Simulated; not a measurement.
# Cs2F6Co, PBE +U: a self-consistent calculation at fixed positions

Program: an electronic-structure code (development build), plane waves with its own PAW datasets. The cell matches entry 1532033 of the Crystallography Open Database, at 1.014 times its volume per atom.

## Input

Lengths are in Å, energies in eV and positions fractional. Keys for the starting density, mixing and convergence are left out.

```yaml
crystal:
  lattice:
    - [0.0, 4.47741902, 4.47741902]
    - [4.47741902, 0.0, 4.47741902]
    - [4.47741902, 4.47741902, 0.0]
  atoms:
    - { symbol: Cs, position: [0.25, 0.25, 0.25] }
    - { symbol: Cs, position: [0.75, 0.75, 0.75] }
    - { symbol: F, position: [0.805, 0.195, 0.195] }
    - { symbol: F, position: [0.195, 0.805, 0.195] }
    - { symbol: F, position: [0.195, 0.805, 0.805] }
    - { symbol: F, position: [0.805, 0.195, 0.805] }
    - { symbol: F, position: [0.195, 0.195, 0.805] }
    - { symbol: F, position: [0.805, 0.805, 0.195] }
    - { symbol: Co, position: [0.0, 0.0, 0.0] }
kpoints:
  mp_grid: { grid: [4, 4, 4], shift: [0.0, 0.0, 0.0] }
magnetization:
  spin_polarized: true
scf:
  occupations: { method: fermi_dirac }
hamiltonian:
  pseudopotentials: { kind: paw }
  xc: pbe
  hubbard:
    projectors: all-electron-ortho-atomic
    sites: [{ species: Co, l: d, u_eff: 5.81 }]
basis:
  ecutwfc: 420
```

## Result

- Free energy: -21318.4330 eV per cell, -2368.7148 eV per atom (its zero depends on the PAW datasets)
- Energy extrapolated to zero smearing: -21318.4330 eV per cell
- Valence electrons: 77
- k-points at the start of the run: 36 (the crystal's symmetry wasn't imposed)
- Spin: collinear
- Total spin moment of the cell: about 1.0 μB

Electrons near each atom are the smooth valence density's integral over a sphere (radii in Å: Cs 1.40, F 0.96, Co 1.39). The spheres may overlap, only waves up to 11 Å⁻¹ are summed, and the values aren't ionic charges. The spin moments are the program's own, from other spheres that don't overlap.

| Atom | Electrons | Spin moment, μB |
|---|---|---|
| Cs 1 | 6.66 | 0.00 |
| Cs 2 | 6.66 | 0.00 |
| F 3 | 6.73 | -0.01 |
| F 4 | 6.73 | -0.01 |
| F 5 | 6.73 | -0.01 |
| F 6 | 6.73 | -0.01 |
| F 7 | 6.73 | -0.01 |
| F 8 | 6.73 | -0.01 |
| Co 9 | 19.62 | 0.92 |

Eigenvalues of the Hubbard occupation matrices (spin up; spin down):

- Co 9 3d: 0.47 0.47 1.00 1.00 1.00; 0.18 0.38 0.38 1.00 1.00

Long-wave Fourier components of the smooth valence density, as its integral over the cell times exp(-iG·r), in electrons:

| h k l | d, Å | Re | Im |
|---|---|---|---|
| 0 0 1 | 5.170 | 28.0 | 0.00 |
| 0 1 0 | 5.170 | 28.0 | 0.00 |
| 1 0 0 | 5.170 | 28.0 | 0.00 |
| 1 1 1 | 5.170 | 28.0 | 0.00 |
| 0 1 1 | 4.477 | 19.2 | 0.00 |
| 1 0 1 | 4.477 | 19.2 | 0.00 |
| 1 1 0 | 4.477 | 19.2 | 0.00 |
| 1 2 1 | 3.166 | 13.1 | 0.00 |
| 2 1 1 | 3.166 | 13.0 | 0.00 |
| 0 1 -1 | 3.166 | 13.1 | 0.00 |
| 1 0 -1 | 3.166 | 13.0 | 0.00 |
| 1 1 2 | 3.166 | 13.0 | 0.00 |
| 1 -1 0 | 3.166 | 13.1 | 0.00 |
| 1 1 -1 | 2.700 | 9.64 | 0.00 |

This state isn't known to be the ground state.
